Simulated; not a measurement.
# Br2Mn2F8, PBE: a self-consistent calculation at fixed positions

Program: an electronic-structure code (development build), plane waves with its own PAW datasets. The cell is a known structure type with other elements put in, then strained and with its atoms displaced. It was generated, and needn't be a real material.

## Input

Lengths are in Å, energies in eV and positions fractional. Keys for the starting density, mixing and convergence are left out.

```yaml
crystal:
  lattice:
    - [4.168354, 0.015599, -0.021614]
    - [2.056263, -7.450169, 0.015648]
    - [0.030744, 0.021028, -5.885002]
  atoms:
    - { symbol: Br, position: [0.773972, 0.311859, 0.5304] }
    - { symbol: Br, position: [0.186687, 0.693975, 0.038415] }
    - { symbol: Mn, position: [0.403557, 0.165289, 0.970979] }
    - { symbol: Mn, position: [0.635204, 0.84999, 0.491945] }
    - { symbol: F, position: [0.357274, 0.313729, 0.253924] }
    - { symbol: F, position: [0.633852, 0.673218, 0.792876] }
    - { symbol: F, position: [0.30912, 0.423242, 0.791078] }
    - { symbol: F, position: [0.679615, 0.591886, 0.311088] }
    - { symbol: F, position: [0.506683, 0.068976, 0.648897] }
    - { symbol: F, position: [0.513157, 0.936695, 0.170131] }
    - { symbol: F, position: [0.895174, 0.165929, 0.948052] }
    - { symbol: F, position: [0.090389, 0.834474, 0.471721] }
kpoints:
  mp_grid: { grid: [5, 3, 3], shift: [0.5, 0.0, 0.0] }
magnetization:
  spin_polarized: false
scf:
  occupations: { method: fermi_dirac }
  lower_state_search: "off"
hamiltonian:
  pseudopotentials: { kind: paw }
  xc: pbe
basis:
  ecutwfc: 420
```

## Result

- Free energy: -19820.0835 eV per cell, -1651.6736 eV per atom (its zero depends on the PAW datasets)
- Energy extrapolated to zero smearing: -19819.7222 eV per cell
- Valence electrons: 100
- k-points at the start of the run: 23
- Spin: not polarised

Electrons near each atom are the smooth valence density's integral over a sphere (radii in Å: Br 1.40, Mn 1.40, F 0.96). The spheres may overlap, only waves up to 11 Å⁻¹ are summed, and the values aren't ionic charges.

| Atom | Electrons |
|---|---|
| Br 1 | 5.66 |
| Br 2 | 5.63 |
| Mn 3 | 14.22 |
| Mn 4 | 14.48 |
| F 5 | 6.56 |
| F 6 | 6.53 |
| F 7 | 6.52 |
| F 8 | 6.52 |
| F 9 | 6.68 |
| F 10 | 6.63 |
| F 11 | 6.63 |
| F 12 | 6.65 |

Long-wave Fourier components of the smooth valence density, as its integral over the cell times exp(-iG·r), in electrons:

| h k l | d, Å | Re | Im |
|---|---|---|---|
| 0 1 0 | 7.458 | 12.4 | -0.56 |
| 0 0 1 | 5.885 | -0.41 | 1.91 |
| 0 1 -1 | 4.636 | -7.82 | -20.0 |
| 0 1 1 | 4.604 | 4.26 | -20.2 |
| 1 0 0 | 4.022 | -29.9 | 3.25 |
| 1 1 0 | 4.007 | -22.4 | 5.56 |
| 0 2 0 | 3.729 | -14.0 | -0.36 |
| 1 0 1 | 3.339 | -1.18 | -16.0 |
| 1 1 1 | 3.324 | -2.29 | 5.37 |
| 1 0 -1 | 3.302 | -1.28 | -15.4 |
| 1 1 -1 | 3.300 | 3.78 | 3.13 |
| 1 -1 0 | 3.206 | 5.85 | -0.06 |
| 1 2 0 | 3.183 | -0.17 | 2.62 |
| 0 2 -1 | 3.160 | -12.6 | -26.1 |

This state isn't known to be the ground state.
